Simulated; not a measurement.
# BiRbF6, PBE: a self-consistent calculation at fixed positions

Program: an electronic-structure code (development build), plane waves with its own PAW datasets. The cell is strained, with displaced atoms. It was generated, and needn't be a real material.

## Input

Lengths are in Å, energies in eV and positions fractional. Keys for the starting density, mixing and convergence are left out.

```yaml
crystal:
  lattice:
    - [3.78347, 2.024863, 2.627463]
    - [-3.774041, 2.27273, 2.403795]
    - [0.219373, -4.466373, 2.658509]
  atoms:
    - { symbol: Bi, position: [0.005564, 0.009208, 0.013559] }
    - { symbol: Rb, position: [0.510008, 0.506956, 0.52638] }
    - { symbol: F, position: [0.755916, 0.787253, 0.128593] }
    - { symbol: F, position: [0.067537, 0.724448, 0.782189] }
    - { symbol: F, position: [0.798302, 0.041479, 0.68494] }
    - { symbol: F, position: [0.288225, 0.225265, 0.885939] }
    - { symbol: F, position: [0.891848, 0.293879, 0.21323] }
    - { symbol: F, position: [0.256899, 0.882987, 0.262682] }
kpoints:
  mp_grid: { grid: [4, 4, 4], shift: [0.5, 0.5, 0.0] }
magnetization:
  spin_polarized: false
scf:
  occupations: { method: gaussian, width: 0.0152 }
  lower_state_search: "off"
hamiltonian:
  pseudopotentials: { kind: paw }
  xc: pbe
basis:
  ecutwfc: 420
```

## Result

- Free energy: -20511.4190 eV per cell, -2563.9274 eV per atom (its zero depends on the PAW datasets)
- Energy extrapolated to zero smearing: -20511.4190 eV per cell
- Valence electrons: 66
- k-points at the start of the run: 32
- Spin: not polarised

Electrons near each atom are the smooth valence density's integral over a sphere (radii in Å: Bi 1.40, Rb 1.40, F 0.96). The spheres may overlap, only waves up to 11 Å⁻¹ are summed, and the values aren't ionic charges.

| Atom | Electrons |
|---|---|
| Bi 1 | 14.79 |
| Rb 2 | 7.46 |
| F 3 | 6.88 |
| F 4 | 6.88 |
| F 5 | 6.74 |
| F 6 | 6.78 |
| F 7 | 6.84 |
| F 8 | 6.72 |

Long-wave Fourier components of the smooth valence density, as its integral over the cell times exp(-iG·r), in electrons:

| h k l | d, Å | Re | Im |
|---|---|---|---|
| 0 0 1 | 5.108 | 13.8 | -0.72 |
| 1 0 0 | 4.974 | 15.9 | 1.29 |
| 0 1 0 | 4.889 | 15.4 | 2.42 |
| 0 1 -1 | 3.909 | 11.2 | -0.52 |
| 1 -1 0 | 3.768 | 13.9 | -0.87 |
| 1 0 -1 | 3.699 | 12.0 | -2.37 |
| 1 0 1 | 3.442 | 16.9 | -2.22 |
| 1 1 0 | 3.260 | 12.2 | 1.49 |
| 0 1 1 | 3.247 | 13.3 | -1.31 |
| 1 -1 1 | 3.167 | 10.8 | 2.37 |
| 1 1 -1 | 2.988 | 12.9 | 0.71 |
| 1 -1 -1 | 2.913 | 8.75 | -7.45 |
| 1 1 1 | 2.558 | -20.6 | -1.62 |
| 0 0 2 | 2.554 | -7.34 | -5.37 |

This state isn't known to be the ground state.
